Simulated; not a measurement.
# Si2LuPtPd, PBE: a self-consistent calculation at fixed positions

Program: an electronic-structure code (development build), plane waves with its own PAW datasets. The cell is a crystal's, with a point defect. It was generated, and needn't be a real material.

## Input

Lengths are in Å, energies in eV and positions fractional. Keys for the starting density, mixing and convergence are left out.

```yaml
crystal:
  lattice:
    - [0.141706, 4.163583, 0.028173]
    - [4.132552, 0.141706, 0.04503]
    - [2.082487, 2.118458, -4.883227]
  atoms:
    - { symbol: Si, position: [0.355889, 0.371591, 0.272114] }
    - { symbol: Si, position: [0.611542, 0.658746, 0.737001] }
    - { symbol: Lu, position: [0.01752, 0.994468, 0.992871] }
    - { symbol: Pt, position: [0.731687, 0.277962, 0.498021] }
    - { symbol: Pd, position: [0.220345, 0.71744, 0.510257] }
kpoints:
  mp_grid: { grid: [5, 5, 4], shift: [0.0, 0.0, 0.0] }
magnetization:
  spin_polarized: false
scf:
  occupations: { method: fermi_dirac }
  lower_state_search: "off"
hamiltonian:
  pseudopotentials: { kind: paw }
  xc: pbe
basis:
  ecutwfc: 420
```

## Result

- Free energy: -35503.7938 eV per cell, -7100.7588 eV per atom (its zero depends on the PAW datasets)
- Energy extrapolated to zero smearing: -35503.7545 eV per cell
- Valence electrons: 69
- k-points at the start of the run: 51
- Spin: not polarised

Electrons near each atom are the smooth valence density's integral over a sphere (radii in Å: Si 1.40, Lu 1.40, Pt 1.40, Pd 1.40). The spheres may overlap, only waves up to 11 Å⁻¹ are summed, and the values aren't ionic charges.

| Atom | Electrons |
|---|---|
| Si 1 | 3.96 |
| Si 2 | 3.89 |
| Lu 3 | 22.78 |
| Pt 4 | 17.42 |
| Pd 5 | 17.78 |

Long-wave Fourier components of the smooth valence density, as its integral over the cell times exp(-iG·r), in electrons:

| h k l | d, Å | Re | Im |
|---|---|---|---|
| 0 0 1 | 4.919 | -9.21 | 1.76 |
| 1 0 0 | 3.846 | 17.7 | -2.84 |
| 0 1 0 | 3.833 | 12.0 | 1.39 |
| 1 0 1 | 3.811 | 17.0 | -0.88 |
| 0 1 1 | 3.775 | 20.7 | 1.24 |
| 1 1 1 | 3.033 | -2.63 | -3.86 |
| 1 -1 0 | 2.833 | -2.93 | -4.78 |
| 1 1 0 | 2.611 | 34.3 | 2.19 |
| 0 1 -1 | 2.594 | 21.1 | -0.94 |
| 1 0 -1 | 2.590 | 14.8 | -1.64 |
| 1 0 2 | 2.559 | 15.7 | -1.28 |
| 1 1 2 | 2.553 | 34.1 | 2.54 |
| 0 1 2 | 2.541 | 14.0 | 2.78 |
| 1 -1 1 | 2.461 | 32.7 | 0.27 |

This state isn't known to be the ground state.
